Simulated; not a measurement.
# Mo2Bi3, BLYP with spin-orbit coupling: a self-consistent calculation at fixed positions

Program: an electronic-structure code (development build), plane waves with its own PAW datasets. The cell is a crystal's, with a point defect. It was generated, and needn't be a real material.

## Input

Lengths are in Å, energies in eV and positions fractional. Keys for the starting density, mixing and convergence are left out.

```yaml
crystal:
  lattice:
    - [-3.224963, 3.260612, 2.740992]
    - [3.242659, -3.252803, 2.752549]
    - [3.202916, 3.230756, -2.731863]
  atoms:
    - { symbol: Mo, position: [0.279378, 0.273372, 0.054008] }
    - { symbol: Mo, position: [0.73232, 0.727827, 0.968376] }
    - { symbol: Bi, position: [0.173263, 0.326765, 0.523756] }
    - { symbol: Bi, position: [0.351264, 0.856746, 0.183432] }
    - { symbol: Bi, position: [0.845592, 0.673969, 0.503757] }
kpoints:
  mp_grid: { grid: [4, 4, 4], shift: [0.0, 0.5, 0.5] }
magnetization:
  noncollinear: true
  spin_orbit: true
scf:
  occupations: { method: fermi_dirac, width: 0.0491 }
hamiltonian:
  pseudopotentials: { kind: paw_fr }
  xc: blyp
basis:
  ecutwfc: 420
```

## Result

- Free energy: -47337.5119 eV per cell, -9467.5024 eV per atom (its zero depends on the PAW datasets)
- Energy extrapolated to zero smearing: -47337.4913 eV per cell
- Valence electrons: 73
- k-points at the start of the run: 32
- Spin: spinor wavefunctions, with every site's spin moment under 0.01 μB

Electrons near each atom are the smooth valence density's integral over a sphere (radii in Å: Mo 1.40, Bi 1.40). The spheres may overlap, only waves up to 11 Å⁻¹ are summed, and the values aren't ionic charges.

| Atom | Electrons |
|---|---|
| Mo 1 | 12.93 |
| Mo 2 | 12.88 |
| Bi 3 | 13.25 |
| Bi 4 | 13.15 |
| Bi 5 | 13.23 |

Long-wave Fourier components of the smooth valence density, as its integral over the cell times exp(-iG·r), in electrons:

| h k l | d, Å | Re | Im |
|---|---|---|---|
| 1 -1 0 | 4.589 | 21.8 | -1.75 |
| 0 0 1 | 4.558 | 3.07 | -9.62 |
| 1 0 0 | 4.199 | 1.54 | -8.95 |
| 0 1 0 | 4.194 | -6.10 | 8.22 |
| 0 1 -1 | 4.187 | 6.19 | 10.1 |
| 1 0 -1 | 4.168 | -4.26 | -9.30 |
| 1 -1 1 | 3.246 | 2.55 | 7.44 |
| 1 -1 -1 | 3.223 | 4.93 | -7.55 |
| 1 1 -1 | 2.747 | 7.27 | -1.18 |
| 1 -2 1 | 2.570 | 17.5 | 3.84 |
| 2 -1 0 | 2.569 | 14.8 | 3.99 |
| 1 -2 0 | 2.566 | -19.1 | 5.71 |
| 1 0 1 | 2.564 | -17.7 | 2.87 |
| 0 1 1 | 2.557 | 7.91 | -1.85 |

This state isn't known to be the ground state.
